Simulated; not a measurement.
# Sn2Cs4I11, r2SCAN: a self-consistent calculation at fixed positions

Program: an electronic-structure code (development build), plane waves with its own PAW datasets. The cell is a crystal's, with a point defect. It was generated, and needn't be a real material.

## Input

Lengths are in Å, energies in eV and positions fractional. Keys for the starting density, mixing and convergence are left out.

```yaml
crystal:
  lattice:
    - [-5.497863, -0.009982, 5.447728]
    - [5.534362, 0.030525, 5.484227]
    - [0.040507, 10.819695, 0.020544]
  atoms:
    - { symbol: Sn, position: [0.969717, 0.954781, 0.50842] }
    - { symbol: Sn, position: [0.480137, 0.488146, 0.990438] }
    - { symbol: Cs, position: [0.016319, 0.511549, 0.750003] }
    - { symbol: Cs, position: [0.507413, 0.994687, 0.253787] }
    - { symbol: Cs, position: [0.024628, 0.539162, 0.238131] }
    - { symbol: Cs, position: [0.490494, 0.008595, 0.751108] }
    - { symbol: I, position: [0.299444, 0.72446, 0.015597] }
    - { symbol: I, position: [0.751378, 0.245288, 0.476971] }
    - { symbol: I, position: [0.993674, 0.983009, 0.759515] }
    - { symbol: I, position: [0.480464, 0.527612, 0.25474] }
    - { symbol: I, position: [0.239144, 0.728772, 0.504134] }
    - { symbol: I, position: [0.715181, 0.25079, 0.006826] }
    - { symbol: I, position: [0.509517, 0.511869, 0.767208] }
    - { symbol: I, position: [0.266195, 0.260592, 0.50044] }
    - { symbol: I, position: [0.767729, 0.736214, 0.978453] }
    - { symbol: I, position: [0.254581, 0.259017, 0.013228] }
    - { symbol: I, position: [0.766159, 0.760412, 0.487803] }
kpoints:
  mp_grid: { grid: [3, 3, 2], shift: [0.0, 0.5, 0.5] }
magnetization:
  spin_polarized: false
scf:
  occupations: { method: fermi_dirac }
  lower_state_search: "off"
hamiltonian:
  pseudopotentials: { kind: paw }
  xc: r2scan
basis:
  ecutwfc: 500
```

## Result

- Free energy: -117638.3149 eV per cell, -6919.9009 eV per atom (its zero depends on the PAW datasets)
- Energy extrapolated to zero smearing: -117638.2735 eV per cell
- Valence electrons: 251
- k-points at the start of the run: 9
- Spin: not polarised

Electrons near each atom are the smooth valence density's integral over a sphere (radii in Å: Sn 1.40, Cs 1.40, I 1.40). The spheres may overlap, only waves up to 11 Å⁻¹ are summed, and the values aren't ionic charges.

| Atom | Electrons |
|---|---|
| Sn 1 | 12.69 |
| Sn 2 | 12.85 |
| Cs 3 | 6.70 |
| Cs 4 | 6.70 |
| Cs 5 | 6.71 |
| Cs 6 | 6.69 |
| I 7 | 15.41 |
| I 8 | 15.14 |
| I 9 | 15.18 |
| I 10 | 15.21 |
| I 11 | 15.19 |
| I 12 | 15.23 |
| I 13 | 15.31 |
| I 14 | 15.12 |
| I 15 | 15.19 |
| I 16 | 15.28 |
| I 17 | 15.50 |

Long-wave Fourier components of the smooth valence density, as its integral over the cell times exp(-iG·r), in electrons:

| h k l | d, Å | Re | Im |
|---|---|---|---|
| 0 0 1 | 10.819 | 2.50 | 13.1 |
| 0 1 0 | 7.791 | -22.1 | 9.72 |
| 1 0 0 | 7.739 | -21.3 | -1.26 |
| 0 1 1 | 6.346 | -29.6 | 10.5 |
| 1 0 -1 | 6.302 | -27.7 | -18.6 |
| 0 1 -1 | 6.299 | -25.0 | -18.5 |
| 1 0 1 | 6.287 | -34.1 | 12.8 |
| 1 -1 0 | 5.516 | 42.0 | 3.71 |
| 1 1 0 | 5.466 | 39.3 | 20.9 |
| 0 0 2 | 5.410 | 68.1 | 8.17 |
| 1 -1 -1 | 4.929 | -3.13 | -16.7 |
| 1 -1 1 | 4.899 | 9.07 | 20.2 |
| 1 1 1 | 4.886 | 2.25 | 2.94 |
| 1 1 -1 | 4.871 | 1.93 | -18.7 |

This state isn't known to be the ground state.
